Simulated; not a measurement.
# Na2MoCl5Br, a composed functional: a self-consistent calculation at fixed positions

Program: an electronic-structure code (development build), plane waves with its own PAW datasets. The cell is a crystal's, with a point defect. It was generated, and needn't be a real material.

## Input

Lengths are in Å, energies in eV and positions fractional. Keys for the starting density, mixing and convergence are left out.

```yaml
crystal:
  lattice:
    - [0.023186, 4.854662, 4.90146]
    - [4.743539, -0.002054, 4.9267]
    - [4.800177, 4.93654, -0.058692]
  atoms:
    - { symbol: Na, position: [0.246081, 0.304926, 0.262067] }
    - { symbol: Na, position: [0.75531, 0.748514, 0.775575] }
    - { symbol: Mo, position: [0.021005, 0.974401, 0.968218] }
    - { symbol: Cl, position: [0.225771, 0.772295, 0.219037] }
    - { symbol: Cl, position: [0.251182, 0.786634, 0.750878] }
    - { symbol: Cl, position: [0.778523, 0.225328, 0.752576] }
    - { symbol: Cl, position: [0.738775, 0.266007, 0.206428] }
    - { symbol: Br, position: [0.193238, 0.234326, 0.799334] }
    - { symbol: Cl, position: [0.696794, 0.791723, 0.272069] }
kpoints:
  mp_grid: { grid: [2, 2, 2], shift: [0, 0, 0] }
magnetization:
  spin_polarized: false
scf:
  occupations: { method: gaussian, width: 0.0991 }
hamiltonian:
  pseudopotentials: { kind: paw }
  xc: { preset: r2scan0, exx: 0.179 }
basis:
  ecutwfc: 500
```

## Result

The hybrid ran on the mesh above. Its free energy and density were then corrected to a 3×3×3 mesh, by adding the change that an r2SCAN run showed between the two meshes.

- Free energy: -16161.5559 eV per cell, -1795.7284 eV per atom (its zero depends on the PAW datasets)
- Valence electrons: 74
- k-points at the start of the run: 8
- Spin: not polarised

Electrons near each atom are the smooth valence density's integral over a sphere (radii in Å: Na 1.40, Mo 1.40, Cl 1.28, Br 1.40). The spheres may overlap, only waves up to 11 Å⁻¹ are summed, and the values aren't ionic charges.

| Atom | Electrons |
|---|---|
| Na 1 | 8.07 |
| Na 2 | 8.06 |
| Mo 3 | 13.55 |
| Cl 4 | 6.36 |
| Cl 5 | 6.63 |
| Cl 6 | 6.36 |
| Cl 7 | 6.28 |
| Br 8 | 6.46 |
| Cl 9 | 6.22 |

Long-wave Fourier components of the smooth valence density, as its integral over the cell times exp(-iG·r), in electrons:

| h k l | d, Å | Re | Im |
|---|---|---|---|
| 0 0 1 | 5.693 | 15.6 | 1.67 |
| 1 1 1 | 5.604 | 18.1 | 2.41 |
| 0 1 0 | 5.604 | 13.0 | 2.10 |
| 1 0 0 | 5.567 | 13.1 | -0.86 |
| 1 1 0 | 4.943 | 7.48 | -1.23 |
| 1 0 1 | 4.896 | 5.99 | 4.93 |
| 0 1 1 | 4.760 | 5.86 | 6.31 |
| 0 1 -1 | 3.508 | 14.5 | -3.79 |
| 2 1 1 | 3.449 | 14.6 | -6.41 |
| 1 1 2 | 3.441 | 12.5 | -5.78 |
| 1 0 -1 | 3.440 | 15.4 | -5.61 |
| 1 2 1 | 3.417 | 12.9 | -0.03 |
| 1 -1 0 | 3.385 | 12.4 | 1.34 |
| 1 1 -1 | 2.992 | 4.58 | -2.77 |

This state isn't known to be the ground state.
